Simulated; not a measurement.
# La2O2Y2, r2SCAN: a self-consistent calculation at fixed positions

Program: an electronic-structure code (development build), plane waves with its own PAW datasets. The cell is a known structure type with other elements put in, then strained and with its atoms displaced. It was generated, and needn't be a real material.

## Input

Lengths are in Å, energies in eV and positions fractional. Keys for the starting density, mixing and convergence are left out.

```yaml
crystal:
  lattice:
    - [4.06028, -0.056444, -0.005893]
    - [-0.056444, 4.009653, 0.04743]
    - [-0.010462, 0.084208, 7.271109]
  atoms:
    - { symbol: La, position: [0.989507, 0.475426, 0.171044] }
    - { symbol: La, position: [0.541911, 0.992413, 0.827161] }
    - { symbol: O, position: [0.951082, 0.033981, 0.005187] }
    - { symbol: O, position: [0.461049, 0.521051, 0.992795] }
    - { symbol: "Y", position: [0.961192, 0.53753, 0.614231] }
    - { symbol: "Y", position: [0.432681, 0.037561, 0.397707] }
kpoints:
  mp_grid: { grid: [5, 5, 3], shift: [0.0, 0.0, 0.5] }
magnetization:
  spin_polarized: false
scf:
  occupations: { method: fermi_dirac }
  lower_state_search: "off"
hamiltonian:
  pseudopotentials: { kind: paw }
  xc: r2scan
basis:
  ecutwfc: 500
```

## Result

- Free energy: -21387.6343 eV per cell, -3564.6057 eV per atom (its zero depends on the PAW datasets)
- Energy extrapolated to zero smearing: -21387.5158 eV per cell
- Valence electrons: 56
- k-points at the start of the run: 38
- Spin: not polarised

Electrons near each atom are the smooth valence density's integral over a sphere (radii in Å: La 1.40, O 0.95, Y 1.40). The spheres may overlap, only waves up to 11 Å⁻¹ are summed, and the values aren't ionic charges.

| Atom | Electrons |
|---|---|
| La 1 | 8.53 |
| La 2 | 8.62 |
| O 3 | 5.79 |
| O 4 | 5.73 |
| Y 5 | 9.15 |
| Y 6 | 9.14 |

Long-wave Fourier components of the smooth valence density, as its integral over the cell times exp(-iG·r), in electrons:

| h k l | d, Å | Re | Im |
|---|---|---|---|
| 0 0 1 | 7.270 | 5.14 | 0.69 |
| 1 0 0 | 4.059 | 0.55 | 1.13 |
| 0 1 0 | 4.008 | -0.01 | -1.05 |
| 0 0 2 | 3.635 | 7.12 | -0.14 |
| 1 0 -1 | 3.548 | 3.32 | 4.12 |
| 0 1 1 | 3.545 | -3.20 | 0.64 |
| 1 0 1 | 3.540 | -3.28 | -0.04 |
| 0 1 -1 | 3.475 | 2.37 | -1.73 |
| 1 -1 0 | 2.893 | -7.67 | -0.01 |
| 1 1 0 | 2.813 | -7.88 | -0.05 |
| 0 1 2 | 2.724 | 1.91 | 13.5 |
| 1 0 -2 | 2.711 | -3.17 | 13.9 |
| 1 -1 -1 | 2.705 | 11.3 | 8.42 |
| 1 0 2 | 2.705 | 1.87 | -15.4 |

This state isn't known to be the ground state.
